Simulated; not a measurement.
# Tm2Ge4, r2SCAN: a self-consistent calculation at fixed positions

Program: an electronic-structure code (development build), plane waves with its own PAW datasets. The cell is strained, with displaced atoms. It was generated, and needn't be a real material.

## Input

Lengths are in Å, energies in eV and positions fractional. Keys for the starting density, mixing and convergence are left out.

```yaml
crystal:
  lattice:
    - [3.910019, 0.046816, 0.032461]
    - [1.862952, -8.056966, 0.182174]
    - [-0.031352, 0.081508, -3.904711]
  atoms:
    - { symbol: Tm, position: [0.151533, 0.793344, 0.763808] }
    - { symbol: Tm, position: [0.919809, 0.221315, 0.217557] }
    - { symbol: Ge, position: [0.727642, 0.514752, 0.762631] }
    - { symbol: Ge, position: [0.213091, 0.506115, 0.230869] }
    - { symbol: Ge, position: [0.450616, 0.125576, 0.722323] }
    - { symbol: Ge, position: [0.530335, 0.879074, 0.25495] }
kpoints:
  mp_grid: { grid: [5, 3, 5], shift: [0.0, 0.0, 0.0] }
magnetization:
  spin_polarized: false
scf:
  occupations: { method: fermi_dirac, width: 0.0601 }
  lower_state_search: standard
hamiltonian:
  pseudopotentials: { kind: paw }
  xc: r2scan
basis:
  ecutwfc: 500
```

## Result

- Free energy: -43057.4115 eV per cell, -7176.2353 eV per atom (its zero depends on the PAW datasets)
- Energy extrapolated to zero smearing: -43057.2805 eV per cell
- Valence electrons: 102
- k-points at the start of the run: 38
- Spin: not polarised

Electrons near each atom are the smooth valence density's integral over a sphere (radii in Å: Tm 1.40, Ge 1.40). The spheres may overlap, only waves up to 11 Å⁻¹ are summed, and the values aren't ionic charges.

| Atom | Electrons |
|---|---|
| Tm 1 | 21.09 |
| Tm 2 | 20.94 |
| Ge 3 | 12.93 |
| Ge 4 | 12.93 |
| Ge 5 | 13.00 |
| Ge 6 | 13.05 |

Long-wave Fourier components of the smooth valence density, as the integral over the cell of the density times exp(-iG·r), in electrons:

| h k l | d, Å | Re | Im |
|---|---|---|---|
| 0 1 0 | 8.073 | 2.21 | 1.01 |
| 0 2 0 | 4.037 | -10.1 | 0.09 |
| 0 0 1 | 3.902 | 5.15 | 0.21 |
| 1 0 0 | 3.820 | 5.70 | -7.05 |
| 1 1 0 | 3.779 | 7.45 | -8.80 |
| 0 1 -1 | 3.572 | 16.4 | -2.06 |
| 0 1 1 | 3.457 | -21.2 | 0.47 |
| 1 -1 0 | 3.199 | -26.2 | 1.93 |
| 1 2 0 | 3.127 | -14.9 | 3.78 |
| 0 2 -1 | 2.866 | -8.81 | 0.39 |
| 1 1 -1 | 2.751 | 12.0 | -8.80 |
| 0 2 1 | 2.749 | 4.26 | 1.04 |
| 1 0 -1 | 2.739 | -0.37 | 7.65 |
| 1 0 1 | 2.720 | 10.9 | -6.66 |

This state isn't known to be the ground state. Spin polarisation was switched off, and a magnetic state may lie much lower.
